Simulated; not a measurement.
# O4Ru2, r2SCAN: a self-consistent calculation at fixed positions

Program: an electronic-structure code (development build), plane waves with its own PAW datasets. The cell is a known structure type with other elements put in, then strained and with its atoms displaced. It was generated, and needn't be a real material.

## Input

Lengths are in Å, energies in eV and positions fractional. Keys for the starting density, mixing and convergence are left out.

```yaml
crystal:
  lattice:
    - [0.01753, -0.011613, 4.741936]
    - [2.877403, -2.795979, 2.388921]
    - [2.836338, 2.772445, -2.367323]
  atoms:
    - { symbol: O, position: [0.640888, 0.506088, 0.822578] }
    - { symbol: O, position: [0.137833, 0.20833, 0.485176] }
    - { symbol: O, position: [0.318089, 0.484598, 0.148146] }
    - { symbol: O, position: [0.799638, 0.864258, 0.526017] }
    - { symbol: Ru, position: [0.233169, 0.038751, 0.999025] }
    - { symbol: Ru, position: [0.741112, 0.999841, 0.969825] }
kpoints:
  mp_grid: { grid: [5, 5, 5], shift: [0.0, 0.0, 0.0] }
magnetization:
  spin_polarized: false
scf:
  occupations: { method: fermi_dirac, width: 0.0173 }
  lower_state_search: "off"
hamiltonian:
  pseudopotentials: { kind: paw }
  xc: r2scan
basis:
  ecutwfc: 500
```

## Result

- Free energy: -14041.2368 eV per cell, -2340.2061 eV per atom (its zero depends on the PAW datasets)
- Energy extrapolated to zero smearing: -14041.2335 eV per cell
- Valence electrons: 56
- k-points at the start of the run: 63
- Spin: not polarised

Electrons near each atom are the smooth valence density's integral over a sphere (radii in Å: O 0.95, Ru 1.40). The spheres may overlap, only waves up to 11 Å⁻¹ are summed, and the values aren't ionic charges.

| Atom | Electrons |
|---|---|
| O 1 | 5.36 |
| O 2 | 5.34 |
| O 3 | 5.37 |
| O 4 | 5.40 |
| Ru 5 | 14.81 |
| Ru 6 | 14.85 |

Long-wave Fourier components of the smooth valence density, as the integral over the cell of the density times exp(-iG·r), in electrons:

| h k l | d, Å | Re | Im |
|---|---|---|---|
| 0 1 0 | 4.000 | 17.3 | -4.16 |
| 0 0 1 | 3.967 | 18.0 | 3.09 |
| 1 1 0 | 3.662 | -2.89 | 0.96 |
| 1 0 -1 | 3.636 | 3.43 | -0.71 |
| 1 1 -1 | 3.616 | 1.22 | -0.29 |
| 1 0 0 | 3.598 | 0.08 | 0.31 |
| 0 1 1 | 2.857 | 8.27 | 0.26 |
| 0 1 -1 | 2.778 | 10.7 | -3.09 |
| 2 1 -1 | 2.371 | -0.65 | 3.67 |
| 1 2 0 | 2.254 | -12.2 | 1.65 |
| 1 1 1 | 2.238 | 6.69 | 1.27 |
| 1 -1 -1 | 2.237 | -5.28 | -2.60 |
| 1 0 -2 | 2.230 | 11.0 | -0.21 |
| 1 2 -1 | 2.223 | 8.39 | -0.64 |

This state isn't known to be the ground state.
